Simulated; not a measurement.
# CBO4, r2SCAN: a self-consistent calculation at fixed positions

Program: an electronic-structure code (development build), plane waves with its own PAW datasets. The cell is a known structure type with other elements put in, at an estimated volume. It was generated, and needn't be a real material.

## Input

Lengths are in Å, energies in eV and positions fractional. Keys for the starting density, mixing and convergence are left out.

```yaml
crystal:
  lattice:
    - [0.0, 4.094898, 0.0]
    - [4.094898, 0.0, 0.0]
    - [2.047449, 2.047449, -3.138287]
  atoms:
    - { symbol: C, position: [0.0, 0.0, 0.0] }
    - { symbol: B, position: [0.75, 0.25, 0.5] }
    - { symbol: O, position: [0.391, 0.269, 0.738] }
    - { symbol: O, position: [0.731, 0.129, 0.262] }
    - { symbol: O, position: [0.871, 0.993, 0.738] }
    - { symbol: O, position: [0.007, 0.609, 0.262] }
kpoints:
  mp_grid: { grid: [5, 5, 6], shift: [0.5, 0.5, 0.0] }
magnetization:
  spin_polarized: false
scf:
  occupations: { method: fermi_dirac }
  lower_state_search: "off"
hamiltonian:
  pseudopotentials: { kind: paw }
  xc: r2scan
basis:
  ecutwfc: 500
```

## Result

- Free energy: -2678.5100 eV per cell, -446.4183 eV per atom (its zero depends on the PAW datasets)
- Energy extrapolated to zero smearing: -2678.4177 eV per cell
- Valence electrons: 31
- k-points at the start of the run: 76
- Spin: not polarised

Electrons near each atom are the smooth valence density's integral over a sphere (radii in Å: C 1.06, B 1.15, O 0.95). The spheres may overlap, only waves up to 11 Å⁻¹ are summed, and the values aren't ionic charges.

| Atom | Electrons |
|---|---|
| C 1 | 4.77 |
| B 2 | 6.71 |
| O 3 | 5.97 |
| O 4 | 5.97 |
| O 5 | 5.97 |
| O 6 | 5.97 |

Long-wave Fourier components of the smooth valence density, as its integral over the cell times exp(-iG·r), in electrons:

| h k l | d, Å | Re | Im |
|---|---|---|---|
| 0 1 0 | 3.430 | 5.91 | -6.32 |
| 0 1 1 | 3.430 | 5.91 | 6.32 |
| 1 0 0 | 3.430 | 5.91 | 6.32 |
| 1 0 1 | 3.430 | 5.91 | -6.32 |
| 0 0 1 | 3.138 | -0.62 | 0.00 |
| 1 1 0 | 2.128 | 1.80 | 10.0 |
| 1 1 2 | 2.128 | 1.80 | -10.0 |
| 1 -1 1 | 2.128 | 1.80 | 10.0 |
| 1 -1 -1 | 2.128 | 1.80 | -10.0 |
| 0 2 1 | 2.047 | -5.62 | 0.00 |
| 2 0 1 | 2.047 | -5.62 | 0.00 |
| 0 1 2 | 1.863 | -1.68 | 2.06 |
| 0 1 -1 | 1.863 | -1.68 | -2.06 |
| 1 0 2 | 1.863 | -1.68 | -2.06 |

This state isn't known to be the ground state.
